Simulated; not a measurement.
# Pb6Tb2, a composed functional +U: a self-consistent calculation at fixed positions

Program: an electronic-structure code (development build), plane waves with its own PAW datasets. The cell is a slab in vacuum. It was generated, and needn't be a real material.

## Input

Lengths are in Å, energies in eV and positions fractional. Keys for the starting density, mixing and convergence are left out.

```yaml
crystal:
  lattice:
    - [4.864211, 0.0, 0.0]
    - [-0.396687, 4.730564, 0.0]
    - [0.0, 0.0, 21.254333]
  atoms:
    - { symbol: Pb, position: [0.446187, 0.517565, 0.063459] }
    - { symbol: Pb, position: [0.534711, 0.589188, 0.282344] }
    - { symbol: Pb, position: [0.930525, 0.50573, 0.163574] }
    - { symbol: Pb, position: [0.972457, 0.61836, 0.391675] }
    - { symbol: Pb, position: [0.427014, 0.086361, 0.169543] }
    - { symbol: Pb, position: [0.478916, 0.062588, 0.393187] }
    - { symbol: Tb, position: [0.042381, 0.016626, 0.059868], spin: 6.0 }
    - { symbol: Tb, position: [0.964671, 0.058435, 0.270968], spin: -6.0 }
kpoints:
  mp_grid: { grid: [4, 4, 1], shift: [0.5, 0.5, 0.0] }
magnetization:
  spin_polarized: true
scf:
  occupations: { method: fermi_dirac }
hamiltonian:
  pseudopotentials: { kind: paw }
  xc: { exchange: r2scan, correlation: pbe }
  hubbard:
    projectors: all-electron-ortho-atomic
    sites: [{ species: Tb, l: f, u: 4.01, j: 0.7 }]
basis:
  ecutwfc: 500
```

## Result

- Free energy: -91424.3264 eV per cell, -11428.0408 eV per atom (its zero depends on the PAW datasets)
- Energy extrapolated to zero smearing: -91424.2449 eV per cell
- Valence electrons: 122
- k-points at the start of the run: 8
- Spin: collinear
- Total spin moment of the cell: about 0.3 μB

Electrons near each atom are the smooth valence density's integral over a sphere (radii in Å: Pb 1.40, Tb 1.40). The spheres may overlap, only waves up to 11 Å⁻¹ are summed, and the values aren't ionic charges. The spin moments are the program's own, from other spheres that don't overlap.

| Atom | Electrons | Spin moment, μB |
|---|---|---|
| Pb 1 | 12.14 | 0.01 |
| Pb 2 | 12.13 | 0.01 |
| Pb 3 | 12.16 | 0.01 |
| Pb 4 | 11.99 | 0.01 |
| Pb 5 | 12.17 | 0.01 |
| Pb 6 | 11.98 | 0.02 |
| Tb 7 | 16.68 | 6.21 |
| Tb 8 | 16.70 | -6.14 |

Long-wave Fourier components of the smooth valence density, as its integral over the cell times exp(-iG·r), in electrons:

| h k l | d, Å | Re | Im |
|---|---|---|---|
| 0 0 1 | 21.254 | 17.2 | -85.5 |
| 0 0 2 | 10.627 | -14.6 | -9.01 |
| 0 0 3 | 7.085 | 11.5 | -23.2 |
| 0 0 4 | 5.314 | -9.54 | -14.1 |
| 1 0 0 | 4.847 | 8.53 | -1.70 |
| 0 1 0 | 4.731 | 9.58 | -2.09 |
| 1 0 1 | 4.726 | 7.29 | -13.8 |
| 1 0 -1 | 4.726 | 1.92 | -2.39 |
| 0 1 1 | 4.618 | -1.12 | -12.0 |
| 0 1 -1 | 4.618 | 3.61 | 0.91 |
| 1 0 2 | 4.410 | -8.10 | -13.2 |
| 1 0 -2 | 4.410 | 6.31 | -6.42 |
| 0 1 2 | 4.322 | -9.16 | 3.74 |
| 0 1 -2 | 4.322 | 6.78 | 1.96 |

This state isn't known to be the ground state. An open f shell has many self-consistent states, and a run often ends in a higher one.
